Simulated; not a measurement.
# Bi2Cl8, a composed functional: a self-consistent calculation at fixed positions

Program: an electronic-structure code (development build), plane waves with its own PAW datasets. The cell is a known structure type with other elements put in, then strained and with its atoms displaced. It was generated, and needn't be a real material.

## Input

Lengths are in Å, energies in eV and positions fractional. Keys for the starting density, mixing and convergence are left out.

```yaml
crystal:
  lattice:
    - [-0.017324, 5.258645, 0.007181]
    - [2.576824, -2.630729, 5.268426]
    - [7.653523, 2.59665, -5.305577]
  atoms:
    - { symbol: Bi, position: [0.28405, 0.772848, 0.76501] }
    - { symbol: Bi, position: [0.772465, 0.272657, 0.248964] }
    - { symbol: Cl, position: [0.903292, 0.417054, 0.694557] }
    - { symbol: Cl, position: [0.089621, 0.014402, 0.790284] }
    - { symbol: Cl, position: [0.096877, 0.581983, 0.310239] }
    - { symbol: Cl, position: [0.919311, 0.929345, 0.154079] }
    - { symbol: Cl, position: [0.403395, 0.684651, 0.945883] }
    - { symbol: Cl, position: [0.628403, 0.817988, 0.563529] }
    - { symbol: Cl, position: [0.656343, 0.342981, 0.048082] }
    - { symbol: Cl, position: [0.325645, 0.180335, 0.451752] }
kpoints:
  mp_grid: { grid: [3, 2, 1], shift: [0, 0, 0] }
magnetization:
  spin_polarized: false
scf:
  occupations: { method: fermi_dirac }
hamiltonian:
  pseudopotentials: { kind: paw }
  xc: { exchange: pbesol, correlation: pbesol, exx: { coeff: 0.44 } }
basis:
  ecutwfc: 420
```

## Result

The hybrid ran on the mesh above. Its free energy and density were then corrected to a 4×3×2 mesh, by adding the change that a PBEsol run showed between the two meshes.

- Free energy: -33213.2632 eV per cell, -3321.3263 eV per atom (its zero depends on the PAW datasets)
- Valence electrons: 86
- k-points at the start of the run: 4
- Spin: not polarised

Electrons near each atom are the smooth valence density's integral over a sphere (radii in Å: Bi 1.40, Cl 1.28). The spheres may overlap, only waves up to 11 Å⁻¹ are summed, and the values aren't ionic charges.

| Atom | Electrons |
|---|---|
| Bi 1 | 13.17 |
| Bi 2 | 13.07 |
| Cl 3 | 6.18 |
| Cl 4 | 6.38 |
| Cl 5 | 6.48 |
| Cl 6 | 6.24 |
| Cl 7 | 6.22 |
| Cl 8 | 6.24 |
| Cl 9 | 6.28 |
| Cl 10 | 6.22 |

Long-wave Fourier components of the smooth valence density, as its integral over the cell times exp(-iG·r), in electrons:

| h k l | d, Å | Re | Im |
|---|---|---|---|
| 0 0 1 | 9.213 | 2.17 | 1.45 |
| 0 1 0 | 5.796 | 0.32 | 2.15 |
| 0 1 -1 | 5.281 | 20.2 | -1.79 |
| 1 0 0 | 4.713 | 3.69 | 0.43 |
| 1 -1 1 | 4.702 | -4.65 | -0.37 |
| 0 0 2 | 4.607 | -19.2 | -0.85 |
| 0 1 1 | 4.601 | -21.8 | 6.86 |
| 1 -1 0 | 4.575 | -19.8 | -0.56 |
| 1 0 1 | 4.556 | 19.1 | -1.98 |
| 1 0 -1 | 3.909 | -18.5 | 6.41 |
| 0 1 -2 | 3.907 | 2.28 | 1.01 |
| 1 -1 2 | 3.886 | 22.6 | -2.56 |
| 1 -1 -1 | 3.679 | 2.19 | -0.84 |
| 1 0 2 | 3.655 | -1.46 | -1.09 |

This state isn't known to be the ground state.
